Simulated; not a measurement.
# Ga2Sc3S8NaSe, PBE: a self-consistent calculation at fixed positions

Program: an electronic-structure code (development build), plane waves with its own PAW datasets. The cell is a crystal's, with a point defect. It was generated, and needn't be a real material.

## Input

Lengths are in Å, energies in eV and positions fractional. Keys for the starting density, mixing and convergence are left out.

```yaml
crystal:
  lattice:
    - [3.9113, 7.048304, 0.048954]
    - [-4.069871, 7.139855, 0.090869]
    - [-0.033572, 0.064658, 6.337687]
  atoms:
    - { symbol: Ga, position: [0.65913, 0.667777, 0.395821] }
    - { symbol: Ga, position: [0.337568, 0.334902, 0.607965] }
    - { symbol: Sc, position: [0.508756, 0.50137, 0.996047] }
    - { symbol: Sc, position: [0.999374, 0.48967, 0.003642] }
    - { symbol: Sc, position: [0.500392, 0.998297, 0.998743] }
    - { symbol: S, position: [0.673389, 0.663967, 0.775155] }
    - { symbol: S, position: [0.329575, 0.336453, 0.226451] }
    - { symbol: S, position: [0.351181, 0.828469, 0.23408] }
    - { symbol: S, position: [0.828268, 0.35297, 0.231339] }
    - { symbol: S, position: [0.814244, 0.826458, 0.235325] }
    - { symbol: S, position: [0.174055, 0.173214, 0.768129] }
    - { symbol: S, position: [0.1733, 0.650635, 0.765197] }
    - { symbol: S, position: [0.644858, 0.174034, 0.772471] }
    - { symbol: Na, position: [0.993978, 0.006679, 0.494291] }
    - { symbol: Se, position: [0.063531, 0.988325, 0.040132] }
kpoints:
  mp_grid: { grid: [3, 3, 3], shift: [0.0, 0.5, 0.0] }
magnetization:
  spin_polarized: false
scf:
  occupations: { method: methfessel_paxton, width: 0.1332 }
  lower_state_search: "off"
hamiltonian:
  pseudopotentials: { kind: paw }
  xc: pbe
total_charge: -1
basis:
  ecutwfc: 420
```

## Result

- Free energy: -28155.6790 eV per cell, -1877.0453 eV per atom (its zero depends on the PAW datasets)
- Energy extrapolated to zero smearing: -28155.6750 eV per cell
- Valence electrons: 133
- k-points at the start of the run: 14
- Spin: not polarised

Electrons near each atom are the smooth valence density's integral over a sphere (radii in Å: Ga 1.40, Sc 1.40, S 1.32, Na 1.40, Se 1.40). The spheres may overlap, only waves up to 11 Å⁻¹ are summed, and the values aren't ionic charges.

| Atom | Electrons |
|---|---|
| Ga 1 | 12.10 |
| Ga 2 | 12.04 |
| Sc 3 | 9.34 |
| Sc 4 | 9.39 |
| Sc 5 | 9.38 |
| S 6 | 5.37 |
| S 7 | 5.34 |
| S 8 | 5.43 |
| S 9 | 5.34 |
| S 10 | 5.30 |
| S 11 | 5.31 |
| S 12 | 5.28 |
| S 13 | 5.33 |
| Na 14 | 8.22 |
| Se 15 | 14.95 |

Long-wave Fourier components of the smooth valence density, as its integral over the cell times exp(-iG·r), in electrons:

| h k l | d, Å | Re | Im |
|---|---|---|---|
| 1 1 0 | 7.092 | -1.16 | -6.30 |
| 0 1 0 | 7.022 | -0.37 | 0.46 |
| 1 0 0 | 6.888 | -2.13 | -4.82 |
| 0 0 1 | 6.337 | 20.3 | -3.62 |
| 1 1 1 | 4.772 | -10.4 | -8.15 |
| 0 1 1 | 4.749 | 18.1 | -3.37 |
| 1 1 -1 | 4.679 | 18.2 | -2.23 |
| 1 0 1 | 4.665 | 15.9 | -8.21 |
| 1 0 -1 | 4.662 | -6.51 | -1.06 |
| 0 1 -1 | 4.661 | -7.57 | 4.17 |
| 1 2 0 | 4.108 | 32.9 | -2.36 |
| 2 1 0 | 4.028 | 30.2 | -8.48 |
| 1 -1 0 | 3.990 | 31.6 | -4.52 |
| 2 2 0 | 3.546 | 12.9 | -7.10 |

This state isn't known to be the ground state.
